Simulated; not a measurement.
# SnO, PBE0: a self-consistent calculation at fixed positions

Program: an electronic-structure code (development build), plane waves with its own PAW datasets. The cell is a known structure type with other elements put in, at an estimated volume. It was generated, and needn't be a real material.

## Input

Lengths are in Å, energies in eV and positions fractional. Keys for the starting density, mixing and convergence are left out.

```yaml
crystal:
  lattice:
    - [0.0, 2.421377, 2.421377]
    - [2.421377, 0.0, 2.421377]
    - [2.421377, 2.421377, 0.0]
  atoms:
    - { symbol: Sn, position: [0.0, 0.0, 0.0] }
    - { symbol: O, position: [0.5, 0.5, 0.5] }
kpoints:
  mp_grid: { grid: [4, 4, 4], shift: [0, 0, 0] }
magnetization:
  spin_polarized: false
scf:
  occupations: { method: cold, width: 0.011 }
hamiltonian:
  pseudopotentials: { kind: paw }
  xc: pbe0
basis:
  ecutwfc: 420
```

## Result

The hybrid ran on the mesh above. Its free energy and density were then corrected to a 6×6×6 mesh, by adding the change that a PBE run showed between the two meshes.

- Free energy: -6593.3255 eV per cell, -3296.6628 eV per atom (its zero depends on the PAW datasets)
- Valence electrons: 20
- k-points at the start of the run: 8
- Spin: not polarised

Electrons near each atom are the smooth valence density's integral over a sphere (radii in Å: Sn 1.40, O 0.95). The spheres may overlap, only waves up to 11 Å⁻¹ are summed, and the values aren't ionic charges.

| Atom | Electrons |
|---|---|
| Sn 1 | 12.15 |
| O 2 | 5.64 |

Long-wave Fourier components of the smooth valence density, as its integral over the cell times exp(-iG·r), in electrons:

| h k l | d, Å | Re | Im |
|---|---|---|---|
| 0 1 0 | 2.796 | 3.36 | 0.00 |
| 1 0 0 | 2.796 | 3.36 | 0.00 |
| 1 1 1 | 2.796 | 3.36 | 0.00 |
| 0 0 1 | 2.796 | 3.36 | 0.00 |
| 0 1 1 | 2.421 | 10.4 | 0.00 |
| 1 0 1 | 2.421 | 10.4 | 0.00 |
| 1 1 0 | 2.421 | 10.4 | 0.00 |
| 1 -1 0 | 1.712 | 6.48 | 0.00 |
| 1 2 1 | 1.712 | 6.48 | 0.00 |
| 2 1 1 | 1.712 | 6.48 | 0.00 |
| 0 1 -1 | 1.712 | 6.48 | 0.00 |
| 1 0 -1 | 1.712 | 6.48 | 0.00 |
| 1 1 2 | 1.712 | 6.48 | 0.00 |
| 0 2 1 | 1.460 | 1.47 | 0.00 |

This state isn't known to be the ground state.
